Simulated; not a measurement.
# CuNiSn2, PBEsol: a self-consistent calculation at fixed positions

Program: an electronic-structure code (development build), plane waves with its own PAW datasets. The cell is a known structure type with other elements put in, then strained and with its atoms displaced. It was generated, and needn't be a real material.

## Input

Lengths are in Å, energies in eV and positions fractional. Keys for the starting density, mixing and convergence are left out.

```yaml
crystal:
  lattice:
    - [3.846561, 0.002856, -0.008075]
    - [-1.920807, 3.415397, -0.020225]
    - [-0.010242, -0.035534, 5.120065]
  atoms:
    - { symbol: Cu, position: [0.014774, 0.066607, 0.975414] }
    - { symbol: Ni, position: [0.137436, 0.014806, 0.499989] }
    - { symbol: Sn, position: [0.437837, 0.742455, 0.232056] }
    - { symbol: Sn, position: [0.678916, 0.324093, 0.705036] }
kpoints:
  mp_grid: { grid: [5, 5, 4], shift: [0.5, 0.5, 0.5] }
magnetization:
  spin_polarized: false
scf:
  occupations: { method: fermi_dirac }
  lower_state_search: "off"
hamiltonian:
  pseudopotentials: { kind: paw }
  xc: pbesol
basis:
  ecutwfc: 420
```

## Result

- Free energy: -24292.4152 eV per cell, -6073.1038 eV per atom (its zero depends on the PAW datasets)
- Energy extrapolated to zero smearing: -24292.3908 eV per cell
- Valence electrons: 65
- k-points at the start of the run: 50
- Spin: not polarised

Electrons near each atom are the smooth valence density's integral over a sphere (radii in Å: Cu 1.40, Ni 1.38, Sn 1.40). The spheres may overlap, only waves up to 11 Å⁻¹ are summed, and the values aren't ionic charges.

| Atom | Electrons |
|---|---|
| Cu 1 | 18.94 |
| Ni 2 | 18.28 |
| Sn 3 | 12.45 |
| Sn 4 | 12.69 |

Long-wave Fourier components of the smooth valence density, as its integral over the cell times exp(-iG·r), in electrons:

| h k l | d, Å | Re | Im |
|---|---|---|---|
| 0 0 1 | 5.120 | -1.15 | 2.27 |
| 0 1 0 | 3.417 | 24.0 | -6.64 |
| 1 0 0 | 3.354 | 12.4 | -7.71 |
| 1 -1 0 | 3.350 | 16.3 | -3.78 |
| 0 1 -1 | 2.861 | -14.8 | -0.67 |
| 0 1 1 | 2.824 | 15.6 | -2.62 |
| 1 0 -1 | 2.819 | 14.8 | 0.55 |
| 1 -1 1 | 2.807 | 17.0 | 16.4 |
| 1 -1 -1 | 2.799 | -7.46 | 16.1 |
| 1 0 1 | 2.792 | -3.79 | 12.6 |
| 0 0 2 | 2.560 | 12.5 | -1.28 |
| 0 1 -2 | 2.062 | 23.0 | -11.2 |
| 1 0 -2 | 2.045 | 22.1 | -17.1 |
| 1 -1 2 | 2.037 | 20.2 | 0.16 |

This state isn't known to be the ground state.
